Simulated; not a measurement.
# OH2, PBE: a self-consistent calculation at fixed positions

Program: an electronic-structure code (development build), plane waves with its own PAW datasets. The system is an isolated atom, molecule or cluster in a periodic box.

## Input

Lengths are in Å, energies in eV and positions fractional. Keys for the starting density, mixing and convergence are left out.

```yaml
crystal:
  lattice:
    - [8.646209, 0.0, 0.0]
    - [0.0, 9.590283, 0.0]
    - [0.0, 0.0, 8.656093]
  atoms:
    - { symbol: O, position: [0.469121826, 0.519219835, 0.531413825] }
    - { symbol: H, position: [0.530878174, 0.577058826, 0.468586175] }
    - { symbol: H, position: [0.505764637, 0.422941174, 0.49731278] }
kpoints:
  mp_grid: { grid: [1, 1, 1], shift: [0.0, 0.0, 0.0] }
magnetization:
  spin_polarized: false
scf:
  occupations: { method: fermi_dirac }
  lower_state_search: "off"
hamiltonian:
  pseudopotentials: { kind: paw }
  xc: pbe
basis:
  ecutwfc: 420
```

## Result

- Free energy: -599.1462 eV per cell, -199.7154 eV per atom (its zero depends on the PAW datasets)
- Energy extrapolated to zero smearing: -599.1462 eV per cell
- Valence electrons: 8
- k-points at the start of the run: 1
- Spin: not polarised

Electrons near each atom are the smooth valence density's integral over a sphere (radii in Å: O 0.95, H 0.66). The spheres may overlap, only waves up to 11 Å⁻¹ are summed, and the values aren't ionic charges.

| Atom | Electrons |
|---|---|
| O 1 | 5.93 |
| H 2 | 1.12 |
| H 3 | 0.93 |

Long-wave Fourier components of the smooth valence density, as its integral over the cell times exp(-iG·r), in electrons:

| h k l | d, Å | Re | Im |
|---|---|---|---|
| 0 1 0 | 9.590 | -7.52 | 0.76 |
| 0 0 1 | 8.656 | -7.47 | 1.10 |
| 1 0 0 | 8.646 | -7.47 | -1.06 |
| 0 1 1 | 6.426 | 6.93 | -1.77 |
| 0 1 -1 | 6.426 | 7.13 | 0.35 |
| 1 1 0 | 6.422 | 7.14 | 0.32 |
| 1 -1 0 | 6.422 | 6.93 | 1.74 |
| 1 0 1 | 6.117 | 7.21 | -0.03 |
| 1 0 -1 | 6.117 | 6.77 | 2.02 |
| 1 1 1 | 5.157 | -6.79 | 0.72 |
| 1 1 -1 | 5.157 | -6.57 | -1.33 |
| 1 -1 1 | 5.157 | -6.79 | -0.66 |
| 1 -1 -1 | 5.157 | -6.19 | -2.58 |
| 0 2 0 | 4.795 | 6.28 | -1.36 |

This state isn't known to be the ground state.
